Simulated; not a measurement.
# Au2F12Ni, a composed functional: a self-consistent calculation at fixed positions

Program: an electronic-structure code (development build), plane waves with its own PAW datasets. The cell is a slab in vacuum. It was generated, and needn't be a real material.

## Input

Lengths are in Å, energies in eV and positions fractional. Keys for the starting density, mixing and convergence are left out.

```yaml
crystal:
  lattice:
    - [4.947476, 0.0, 0.0]
    - [0.023937, 8.14702, 0.0]
    - [0.0, 0.0, 20.77650854]
  atoms:
    - { symbol: Au, position: [0.512577, 0.281062, 0.41070552] }
    - { symbol: Au, position: [0.023994, 0.733208, 0.53332373] }
    - { symbol: F, position: [0.792063, 0.283219, 0.47307427] }
    - { symbol: F, position: [0.768289, 0.737674, 0.5908841] }
    - { symbol: F, position: [0.290363, 0.29654, 0.58586984] }
    - { symbol: F, position: [0.302854, 0.737454, 0.4716714] }
    - { symbol: F, position: [0.50489, 0.060836, 0.4091159] }
    - { symbol: F, position: [0.052849, 0.941206, 0.53206619] }
    - { symbol: F, position: [0.499893, 0.506274, 0.41589569] }
    - { symbol: F, position: [0.042038, 0.51424, 0.53366282] }
    - { symbol: Ni, position: [0.012444, 0.993498, 0.41293507] }
    - { symbol: F, position: [0.24362, 0.280736, 0.47700753] }
    - { symbol: F, position: [0.726532, 0.726593, 0.46595475] }
    - { symbol: F, position: [0.803614, 0.285449, 0.58887636] }
    - { symbol: F, position: [0.287015, 0.73494, 0.59065209] }
kpoints:
  mp_grid: { grid: [4, 3, 1], shift: [0.5, 0.0, 0.0] }
magnetization:
  spin_polarized: true
scf:
  occupations: { method: cold, width: 0.0122 }
hamiltonian:
  pseudopotentials: { kind: paw }
  xc:
    exchange: { pbe: { weight: 1.0, kappa: 0.69, mu: 0.1335 } }
    correlation: lda
efield:
  axis: 3
  dipole_correction: true
basis:
  ecutwfc: 420
```

## Result

- Free energy: -41709.2194 eV per cell, -2780.6146 eV per atom (its zero depends on the PAW datasets)
- Energy extrapolated to zero smearing: -41709.2191 eV per cell
- Valence electrons: 140
- k-points at the start of the run: 6
- Spin: collinear
- Total spin moment of the cell: about 3.0 μB

Electrons near each atom are the smooth valence density's integral over a sphere (radii in Å: Au 1.40, F 0.96, Ni 1.38). The spheres may overlap, only waves up to 11 Å⁻¹ are summed, and the values aren't ionic charges. The spin moments are the program's own, from other spheres that don't overlap.

| Atom | Electrons | Spin moment, μB |
|---|---|---|
| Au 1 | 18.73 | -0.11 |
| Au 2 | 20.13 | 0.09 |
| F 3 | 6.62 | -0.10 |
| F 4 | 6.79 | 0.05 |
| F 5 | 6.29 | 0.86 |
| F 6 | 6.70 | 0.03 |
| F 7 | 6.78 | 0.01 |
| F 8 | 6.87 | 0.06 |
| F 9 | 6.71 | -0.01 |
| F 10 | 6.74 | 0.13 |
| Ni 11 | 16.56 | 1.19 |
| F 12 | 6.61 | -0.08 |
| F 13 | 6.62 | 0.03 |
| F 14 | 6.29 | 0.87 |
| F 15 | 6.76 | 0.01 |

Long-wave Fourier components of the smooth valence density, as its integral over the cell times exp(-iG·r), in electrons:

| h k l | d, Å | Re | Im |
|---|---|---|---|
| 0 0 1 | 20.776 | -126 | -9.64 |
| 0 0 2 | 10.388 | 88.8 | 15.7 |
| 0 1 0 | 8.147 | 1.81 | 2.31 |
| 0 1 1 | 7.585 | -14.5 | -13.4 |
| 0 1 -1 | 7.585 | 13.2 | 4.68 |
| 0 0 3 | 6.926 | -40.6 | -16.2 |
| 0 1 2 | 6.411 | 21.1 | 24.6 |
| 0 1 -2 | 6.411 | -25.8 | -5.44 |
| 0 1 3 | 5.277 | -20.3 | -31.4 |
| 0 1 -3 | 5.277 | 32.5 | 0.49 |
| 0 0 4 | 5.194 | -3.81 | 11.4 |
| 1 0 0 | 4.947 | 13.2 | -5.77 |
| 1 0 1 | 4.813 | -13.0 | 18.2 |
| 1 0 -1 | 4.813 | -16.2 | -6.60 |

This state isn't known to be the ground state.
